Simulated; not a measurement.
# O8Mg2Na4Si2, PBEsol: a self-consistent calculation at fixed positions

Program: an electronic-structure code (development build), plane waves with its own PAW datasets. The cell is strained, with displaced atoms. It was generated, and needn't be a real material.

## Input

Lengths are in Å, energies in eV and positions fractional. Keys for the starting density, mixing and convergence are left out.

```yaml
crystal:
  lattice:
    - [7.258311, 0.057035, -0.031194]
    - [0.044587, 5.597291, -0.023582]
    - [-0.020545, -0.022597, 5.429435]
  atoms:
    - { symbol: O, position: [0.752042, 0.609716, 0.449175] }
    - { symbol: O, position: [0.225388, 0.396536, 0.937795] }
    - { symbol: O, position: [0.250987, 0.706954, 0.330227] }
    - { symbol: O, position: [0.774645, 0.293916, 0.780279] }
    - { symbol: Mg, position: [0.028361, 0.205695, 0.009177] }
    - { symbol: Mg, position: [0.476707, 0.800013, 0.541438] }
    - { symbol: O, position: [0.939812, 0.210277, 0.352805] }
    - { symbol: O, position: [0.435829, 0.789738, 0.875033] }
    - { symbol: O, position: [0.576739, 0.157819, 0.43611] }
    - { symbol: O, position: [0.089731, 0.866905, 0.924415] }
    - { symbol: Na, position: [0.511675, 0.221655, 0.009639] }
    - { symbol: Na, position: [0.012784, 0.806486, 0.491276] }
    - { symbol: Na, position: [0.720668, 0.683847, 0.973237] }
    - { symbol: Na, position: [0.28104, 0.348257, 0.474943] }
    - { symbol: Si, position: [0.254055, 0.652627, 0.999541] }
    - { symbol: Si, position: [0.757572, 0.312086, 0.493862] }
kpoints:
  mp_grid: { grid: [3, 3, 4], shift: [0.0, 0.5, 0.0] }
magnetization:
  spin_polarized: false
scf:
  occupations: { method: fermi_dirac }
  lower_state_search: "off"
hamiltonian:
  pseudopotentials: { kind: paw }
  xc: pbesol
basis:
  ecutwfc: 420
```

## Result

- Free energy: -15473.0598 eV per cell, -967.0662 eV per atom (its zero depends on the PAW datasets)
- Energy extrapolated to zero smearing: -15473.0598 eV per cell
- Valence electrons: 112
- k-points at the start of the run: 19
- Spin: not polarised

Electrons near each atom are the smooth valence density's integral over a sphere (radii in Å: O 0.95, Mg 1.40, Na 1.40, Si 1.40). The spheres may overlap, only waves up to 11 Å⁻¹ are summed, and the values aren't ionic charges.

| Atom | Electrons |
|---|---|
| O 1 | 5.73 |
| O 2 | 5.96 |
| O 3 | 5.73 |
| O 4 | 5.84 |
| Mg 5 | 9.73 |
| Mg 6 | 9.48 |
| O 7 | 5.81 |
| O 8 | 5.82 |
| O 9 | 5.80 |
| O 10 | 5.73 |
| Na 11 | 8.36 |
| Na 12 | 8.61 |
| Na 13 | 8.33 |
| Na 14 | 8.40 |
| Si 15 | 6.79 |
| Si 16 | 7.50 |

Long-wave Fourier components of the smooth valence density, as the integral over the cell of the density times exp(-iG·r), in electrons:

| h k l | d, Å | Re | Im |
|---|---|---|---|
| 1 0 0 | 7.258 | -1.33 | -3.37 |
| 0 1 0 | 5.597 | -3.21 | -0.21 |
| 0 0 1 | 5.429 | -1.24 | 1.61 |
| 1 1 0 | 4.466 | 5.54 | -4.41 |
| 1 -1 0 | 4.399 | -1.54 | 4.78 |
| 1 0 -1 | 4.364 | 6.43 | 2.45 |
| 1 0 1 | 4.331 | 0.41 | -7.36 |
| 0 1 -1 | 3.913 | 4.62 | -9.10 |
| 0 1 1 | 3.881 | -3.39 | -8.46 |
| 2 0 0 | 3.629 | 4.97 | -3.73 |
| 1 1 -1 | 3.469 | -7.03 | -5.90 |
| 1 1 1 | 3.430 | 4.95 | -6.34 |
| 1 -1 1 | 3.420 | 7.00 | 0.37 |
| 1 -1 -1 | 3.415 | 6.99 | 2.70 |

This state isn't known to be the ground state.
